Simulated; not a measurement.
# ZnCl6, PBE: a self-consistent calculation at fixed positions

Program: an electronic-structure code (development build), plane waves with its own PAW datasets. The system is an isolated atom, molecule or cluster in a periodic box.

## Input

Lengths are in Å, energies in eV and positions fractional. Keys for the starting density, mixing and convergence are left out.

```yaml
crystal:
  lattice:
    - [15.948295, 0.0, 0.0]
    - [0.0, 15.948295, 0.0]
    - [0.0, 0.0, 15.948295]
  atoms:
    - { symbol: Zn, position: [0.5, 0.5, 0.5] }
    - { symbol: Cl, position: [0.631865831, 0.5, 0.5] }
    - { symbol: Cl, position: [0.5, 0.631865831, 0.5] }
    - { symbol: Cl, position: [0.368134169, 0.5, 0.5] }
    - { symbol: Cl, position: [0.5, 0.368134169, 0.5] }
    - { symbol: Cl, position: [0.5, 0.5, 0.631865831] }
    - { symbol: Cl, position: [0.5, 0.5, 0.368134169] }
kpoints:
  mp_grid: { grid: [1, 1, 1], shift: [0.0, 0.0, 0.0] }
magnetization:
  spin_polarized: false
scf:
  occupations: { method: fermi_dirac }
  lower_state_search: "off"
hamiltonian:
  pseudopotentials: { kind: paw }
  xc: pbe
basis:
  ecutwfc: 420
```

## Result

- Free energy: -9792.9761 eV per cell, -1398.9966 eV per atom (its zero depends on the PAW datasets)
- Energy extrapolated to zero smearing: -9792.6411 eV per cell
- Valence electrons: 54
- k-points at the start of the run: 1
- Spin: not polarised

Electrons near each atom are the smooth valence density's integral over a sphere (radii in Å: Zn 1.40, Cl 1.28). The spheres may overlap, only waves up to 11 Å⁻¹ are summed, and the values aren't ionic charges.

| Atom | Electrons |
|---|---|
| Zn 1 | 12.97 |
| Cl 2 | 6.13 |
| Cl 3 | 6.13 |
| Cl 4 | 6.13 |
| Cl 5 | 6.13 |
| Cl 6 | 6.13 |
| Cl 7 | 6.13 |

Long-wave Fourier components of the smooth valence density, as its integral over the cell times exp(-iG·r), in electrons:

| h k l | d, Å | Re | Im |
|---|---|---|---|
| 0 0 1 | 15.948 | -48.3 | 0.00 |
| 0 1 0 | 15.948 | -48.3 | 0.00 |
| 1 0 0 | 15.948 | -48.3 | 0.00 |
| 0 1 1 | 11.277 | 42.8 | 0.00 |
| 0 1 -1 | 11.277 | 42.8 | 0.00 |
| 1 0 1 | 11.277 | 42.8 | 0.00 |
| 1 0 -1 | 11.277 | 42.8 | 0.00 |
| 1 1 0 | 11.277 | 42.8 | 0.00 |
| 1 -1 0 | 11.277 | 42.8 | 0.00 |
| 1 1 1 | 9.208 | -37.7 | 0.00 |
| 1 1 -1 | 9.208 | -37.7 | 0.00 |
| 1 -1 1 | 9.208 | -37.7 | 0.00 |
| 1 -1 -1 | 9.208 | -37.7 | 0.00 |
| 0 0 2 | 7.974 | 35.3 | 0.00 |

This state isn't known to be the ground state.
